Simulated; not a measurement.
# O6Ti2B2, r2SCAN: a self-consistent calculation at fixed positions

Program: an electronic-structure code (development build), plane waves with its own PAW datasets. The cell is strained, with displaced atoms. It was generated, and needn't be a real material.

## Input

Lengths are in Å, energies in eV and positions fractional. Keys for the starting density, mixing and convergence are left out.

```yaml
crystal:
  lattice:
    - [2.389404, 4.12336, 0.00834]
    - [-2.372932, 4.11385, 0.002154]
    - [0.001107, -2.739271, 5.064547]
  atoms:
    - { symbol: O, position: [0.976109, 0.230491, 0.736321], spin: 0.0 }
    - { symbol: O, position: [0.535405, 0.961051, 0.745747], spin: 0.0 }
    - { symbol: O, position: [0.24653, 0.54868, 0.761843], spin: 0.0 }
    - { symbol: O, position: [0.057269, 0.770607, 0.260527], spin: 0.0 }
    - { symbol: O, position: [0.471512, 0.038737, 0.261464], spin: 0.0 }
    - { symbol: O, position: [0.757109, 0.441368, 0.239193], spin: 0.0 }
    - { symbol: Ti, position: [0.01125, 0.989997, 0.989393], spin: 1.0 }
    - { symbol: Ti, position: [0.501406, 0.476793, 0.482783], spin: 1.0 }
    - { symbol: B, position: [0.250375, 0.243215, 0.748104], spin: 0.0 }
    - { symbol: B, position: [0.75933, 0.730592, 0.249277], spin: 0.0 }
kpoints:
  mp_grid: { grid: [5, 5, 4], shift: [0.0, 0.0, 0.5] }
magnetization:
  spin_polarized: true
  magnetic_field: -12.99
scf:
  occupations: { method: fermi_dirac }
hamiltonian:
  pseudopotentials: { kind: paw }
  xc: r2scan
basis:
  ecutwfc: 500
```

## Result

- Free energy: -8745.6849 eV per cell, -874.5685 eV per atom (its zero depends on the PAW datasets)
- Energy extrapolated to zero smearing: -8745.6717 eV per cell
- Valence electrons: 66
- k-points at the start of the run: 50
- Spin: collinear
- Total spin moment of the cell: about -2.0 μB

Electrons near each atom are the smooth valence density's integral over a sphere (radii in Å: O 0.95, Ti 1.40, B 1.15). The spheres may overlap, only waves up to 11 Å⁻¹ are summed, and the values aren't ionic charges. The spin moments are the program's own, from other spheres that don't overlap.

| Atom | Electrons | Spin moment, μB |
|---|---|---|
| O 1 | 5.99 | 0.01 |
| O 2 | 5.93 | 0.01 |
| O 3 | 5.91 | 0.01 |
| O 4 | 5.83 | 0.01 |
| O 5 | 5.90 | 0.01 |
| O 6 | 5.94 | 0.01 |
| Ti 7 | 11.06 | -0.71 |
| Ti 8 | 10.98 | -0.74 |
| B 9 | 5.59 | 0.00 |
| B 10 | 4.77 | -0.01 |

Long-wave Fourier components of the smooth valence density, as its integral over the cell times exp(-iG·r), in electrons:

| h k l | d, Å | Re | Im |
|---|---|---|---|
| 0 0 1 | 5.068 | -0.58 | -0.33 |
| 1 0 0 | 3.989 | 0.26 | -1.40 |
| 1 1 -1 | 3.973 | 0.35 | 0.57 |
| 0 1 0 | 3.972 | 1.54 | -1.03 |
| 1 1 0 | 3.625 | 9.97 | 0.77 |
| 1 0 -1 | 3.624 | 7.60 | -2.08 |
| 0 1 -1 | 3.621 | 7.86 | 0.31 |
| 1 0 1 | 2.802 | 20.1 | 0.81 |
| 0 1 1 | 2.791 | 18.0 | 2.86 |
| 1 1 -2 | 2.790 | 20.8 | -0.97 |
| 0 0 2 | 2.534 | -13.2 | 2.44 |
| 1 1 1 | 2.449 | 0.54 | -1.99 |
| 0 1 -2 | 2.447 | 0.22 | 0.00 |
| 1 0 -2 | 2.445 | -1.58 | 1.28 |

This state isn't known to be the ground state.
